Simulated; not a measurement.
# Rb4Mn2Na2O8, PBE: a self-consistent calculation at fixed positions

Program: an electronic-structure code (development build), plane waves with its own PAW datasets. The cell matches entry 2206577 of the Crystallography Open Database, at 1.000 times its volume per atom.

## Input

Lengths are in Å, energies in eV and positions fractional. Keys for the starting density, mixing and convergence are left out.

```yaml
crystal:
  lattice:
    - [5.907468, 0.0, 0.0]
    - [0.0, 5.981764, 0.0]
    - [-0.307953, 0.0, 7.943884]
  atoms:
    - { symbol: Rb, position: [0.29985, 0.25, 0.50484] }
    - { symbol: Rb, position: [0.70015, 0.75, 0.49516] }
    - { symbol: Rb, position: [0.85438, 0.25, 0.82005] }
    - { symbol: Rb, position: [0.14562, 0.75, 0.17995] }
    - { symbol: Mn, position: [0.78706, 0.25, 0.25549] }
    - { symbol: Mn, position: [0.21294, 0.75, 0.74451] }
    - { symbol: Na, position: [0.3668, 0.25, 0.0259] }
    - { symbol: Na, position: [0.6332, 0.75, 0.9741] }
    - { symbol: O, position: [0.7983, 0.25, 0.4681] }
    - { symbol: O, position: [0.2017, 0.75, 0.5319] }
    - { symbol: O, position: [0.0524, 0.25, 0.1793] }
    - { symbol: O, position: [0.9476, 0.75, 0.8207] }
    - { symbol: O, position: [0.6402, 0.0223, 0.1813] }
    - { symbol: O, position: [0.3598, 0.5223, 0.8187] }
    - { symbol: O, position: [0.3598, 0.9777, 0.8187] }
    - { symbol: O, position: [0.6402, 0.4777, 0.1813] }
kpoints:
  mp_grid: { grid: [3, 3, 3], shift: [0.0, 0.0, 0.5] }
magnetization:
  spin_polarized: false
scf:
  occupations: { method: fermi_dirac }
  lower_state_search: "off"
hamiltonian:
  pseudopotentials: { kind: paw }
  xc: pbe
basis:
  ecutwfc: 420
```

## Result

- Free energy: -28386.1267 eV per cell, -1774.1329 eV per atom (its zero depends on the PAW datasets)
- Energy extrapolated to zero smearing: -28385.8745 eV per cell
- Valence electrons: 132
- k-points at the start of the run: 10
- Spin: not polarised

Electrons near each atom are the smooth valence density's integral over a sphere (radii in Å: Rb 1.40, Mn 1.40, Na 1.40, O 0.95). The spheres may overlap, only waves up to 11 Å⁻¹ are summed, and the values aren't ionic charges.

| Atom | Electrons |
|---|---|
| Rb 1 | 7.48 |
| Rb 2 | 7.48 |
| Rb 3 | 7.47 |
| Rb 4 | 7.47 |
| Mn 5 | 17.21 |
| Mn 6 | 17.21 |
| Na 7 | 8.46 |
| Na 8 | 8.46 |
| O 9 | 5.66 |
| O 10 | 5.66 |
| O 11 | 5.67 |
| O 12 | 5.67 |
| O 13 | 5.66 |
| O 14 | 5.66 |
| O 15 | 5.66 |
| O 16 | 5.66 |

Long-wave Fourier components of the smooth valence density, as its integral over the cell times exp(-iG·r), in electrons:

| h k l | d, Å | Re | Im |
|---|---|---|---|
| 0 0 1 | 7.944 | 10.0 | 0.00 |
| 1 0 0 | 5.903 | -0.78 | 0.00 |
| 1 0 -1 | 4.829 | -35.9 | 0.00 |
| 0 1 1 | 4.779 | -30.6 | 0.00 |
| 0 1 -1 | 4.779 | 30.6 | 0.00 |
| 1 0 1 | 4.653 | 20.1 | 0.00 |
| 1 1 0 | 4.202 | 19.2 | 0.00 |
| 1 -1 0 | 4.202 | -19.2 | 0.00 |
| 0 0 2 | 3.972 | -15.8 | 0.00 |
| 1 1 -1 | 3.757 | -2.06 | 0.00 |
| 1 -1 -1 | 3.757 | 2.06 | 0.00 |
| 1 1 1 | 3.672 | -13.5 | 0.00 |
| 1 -1 1 | 3.672 | 13.5 | 0.00 |
| 1 0 -2 | 3.356 | -9.73 | 0.00 |

This state isn't known to be the ground state.
